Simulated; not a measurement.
# Gd4Rb2Cu2Ir8, PBE: a self-consistent calculation at fixed positions

Program: an electronic-structure code (development build), plane waves with its own PAW datasets. The cell is a known structure type with other elements put in, at an estimated volume. It was generated, and needn't be a real material.

## Input

Lengths are in Å, energies in eV and positions fractional. Keys for the starting density, mixing and convergence are left out.

```yaml
crystal:
  lattice:
    - [3.78795, 0.0, 0.0]
    - [1.893975, -6.486498, 0.0]
    - [0.0, 0.0, -13.072449]
  atoms:
    - { symbol: Gd, position: [0.36584, 0.26832, 0.93801] }
    - { symbol: Gd, position: [0.63416, 0.73168, 0.43801] }
    - { symbol: Gd, position: [0.63416, 0.73168, 0.06199] }
    - { symbol: Gd, position: [0.36584, 0.26832, 0.56199] }
    - { symbol: Rb, position: [0.10763, 0.78474, 0.75] }
    - { symbol: Rb, position: [0.89237, 0.21526, 0.25] }
    - { symbol: Cu, position: [0.83481, 0.33038, 0.75] }
    - { symbol: Cu, position: [0.16519, 0.66962, 0.25] }
    - { symbol: Ir, position: [0.42618, 0.14764, 0.75] }
    - { symbol: Ir, position: [0.57382, 0.85236, 0.25] }
    - { symbol: Ir, position: [0.26137, 0.47726, 0.39046] }
    - { symbol: Ir, position: [0.73863, 0.52274, 0.89046] }
    - { symbol: Ir, position: [0.73863, 0.52274, 0.60954] }
    - { symbol: Ir, position: [0.26137, 0.47726, 0.10954] }
    - { symbol: Ir, position: [0.0, 0.0, 0.0] }
    - { symbol: Ir, position: [0.0, 0.0, 0.5] }
kpoints:
  mp_grid: { grid: [5, 3, 2], shift: [0.0, 0.5, 0.0] }
magnetization:
  spin_polarized: false
scf:
  occupations: { method: fermi_dirac }
  lower_state_search: "off"
hamiltonian:
  pseudopotentials: { kind: paw }
  xc: pbe
basis:
  ecutwfc: 420
```

## Result

- Free energy: -152554.7717 eV per cell, -9534.6732 eV per atom (its zero depends on the PAW datasets)
- Energy extrapolated to zero smearing: -152553.4241 eV per cell
- Valence electrons: 264
- k-points at the start of the run: 16
- Spin: not polarised

Electrons near each atom are the smooth valence density's integral over a sphere (radii in Å: Gd 1.40, Rb 1.40, Cu 1.40, Ir 1.40). The spheres may overlap, only waves up to 11 Å⁻¹ are summed, and the values aren't ionic charges.

| Atom | Electrons |
|---|---|
| Gd 1 | 16.48 |
| Gd 2 | 16.48 |
| Gd 3 | 16.48 |
| Gd 4 | 16.48 |
| Rb 5 | 7.60 |
| Rb 6 | 7.60 |
| Cu 7 | 19.83 |
| Cu 8 | 19.83 |
| Ir 9 | 16.23 |
| Ir 10 | 16.23 |
| Ir 11 | 16.17 |
| Ir 12 | 16.17 |
| Ir 13 | 16.17 |
| Ir 14 | 16.17 |
| Ir 15 | 15.92 |
| Ir 16 | 15.92 |

Long-wave Fourier components of the smooth valence density, as its integral over the cell times exp(-iG·r), in electrons:

| h k l | d, Å | Re | Im |
|---|---|---|---|
| 0 0 2 | 6.536 | 6.14 | 0.00 |
| 0 1 0 | 6.487 | -32.7 | 0.00 |
| 0 1 1 | 5.811 | 58.0 | 0.00 |
| 0 1 -1 | 5.811 | -58.0 | 0.00 |
| 0 1 2 | 4.604 | 9.46 | 0.00 |
| 0 1 -2 | 4.604 | 9.46 | 0.00 |
| 1 0 0 | 3.636 | -9.21 | 0.00 |
| 1 1 0 | 3.636 | -9.21 | 0.00 |
| 0 1 3 | 3.617 | 2.53 | 0.00 |
| 0 1 -3 | 3.617 | -2.53 | 0.00 |
| 1 0 1 | 3.503 | -25.5 | 0.00 |
| 1 0 -1 | 3.503 | 25.5 | 0.00 |
| 1 1 1 | 3.503 | 25.5 | 0.00 |
| 1 1 -1 | 3.503 | -25.5 | 0.00 |

This state isn't known to be the ground state.
